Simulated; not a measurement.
# K2Sn2Sb2, PBE0: a self-consistent calculation at fixed positions

Program: an electronic-structure code (development build), plane waves with its own PAW datasets. The cell is a known structure type with other elements put in, at an estimated volume, with no exact symmetry. It was generated, and needn't be a real material.

## Input

Lengths are in Å, energies in eV and positions fractional. Keys for the starting density, mixing and convergence are left out.

```yaml
crystal:
  lattice:
    - [2.04394856, 3.61331053, -0.02487429]
    - [-2.10643955, 3.64938948, -0.00795399]
    - [-0.05111415, -0.05725628, 12.61023034]
  atoms:
    - { symbol: K, position: [0.23161, 0.456765, 0.712289] }
    - { symbol: K, position: [0.647658, 0.678061, 0.210751] }
    - { symbol: Sn, position: [0.072626, 0.974815, 0.005095] }
    - { symbol: Sn, position: [0.023702, 0.991674, 0.503391] }
    - { symbol: Sb, position: [0.363743, 0.302556, 0.380945] }
    - { symbol: Sb, position: [0.659676, 0.706254, 0.893637] }
kpoints:
  mp_grid: { grid: [3, 3, 1], shift: [0, 0, 0] }
magnetization:
  spin_polarized: false
scf:
  occupations: { method: fermi_dirac }
hamiltonian:
  pseudopotentials: { kind: paw }
  xc: pbe0
basis:
  ecutwfc: 420
```

## Result

The hybrid ran on the mesh above. Its free energy and density were then corrected to a 5×5×2 mesh, by adding the change that a PBE run showed between the two meshes.

- Free energy: -28110.0458 eV per cell, -4685.0076 eV per atom (its zero depends on the PAW datasets)
- Valence electrons: 76
- k-points at the start of the run: 5
- Spin: not polarised

Electrons near each atom are the smooth valence density's integral over a sphere (radii in Å: K 1.40, Sn 1.40, Sb 1.40). The spheres may overlap, only waves up to 11 Å⁻¹ are summed, and the values aren't ionic charges.

| Atom | Electrons |
|---|---|
| K 1 | 7.88 |
| K 2 | 7.90 |
| Sn 3 | 12.35 |
| Sn 4 | 12.25 |
| Sb 5 | 13.23 |
| Sb 6 | 13.32 |

Long-wave Fourier components of the smooth valence density, as its integral over the cell times exp(-iG·r), in electrons:

| h k l | d, Å | Re | Im |
|---|---|---|---|
| 0 0 1 | 12.610 | 0.82 | -1.01 |
| 0 0 2 | 6.305 | 14.8 | 17.4 |
| 0 0 3 | 4.203 | 2.05 | 0.94 |
| 1 1 0 | 3.631 | 1.59 | -2.28 |
| 0 1 0 | 3.630 | 4.52 | 5.85 |
| 1 0 0 | 3.576 | 2.77 | -5.70 |
| 1 1 -1 | 3.498 | -2.52 | -16.2 |
| 0 1 1 | 3.491 | -5.15 | 14.6 |
| 0 1 -1 | 3.486 | 6.80 | 19.6 |
| 1 1 1 | 3.481 | -1.58 | -16.9 |
| 1 0 -1 | 3.451 | -0.59 | 6.98 |
| 1 0 1 | 3.430 | -1.83 | 16.8 |
| 1 1 -2 | 3.159 | 20.2 | 5.10 |
| 0 0 4 | 3.152 | 5.29 | 12.2 |

This state isn't known to be the ground state.
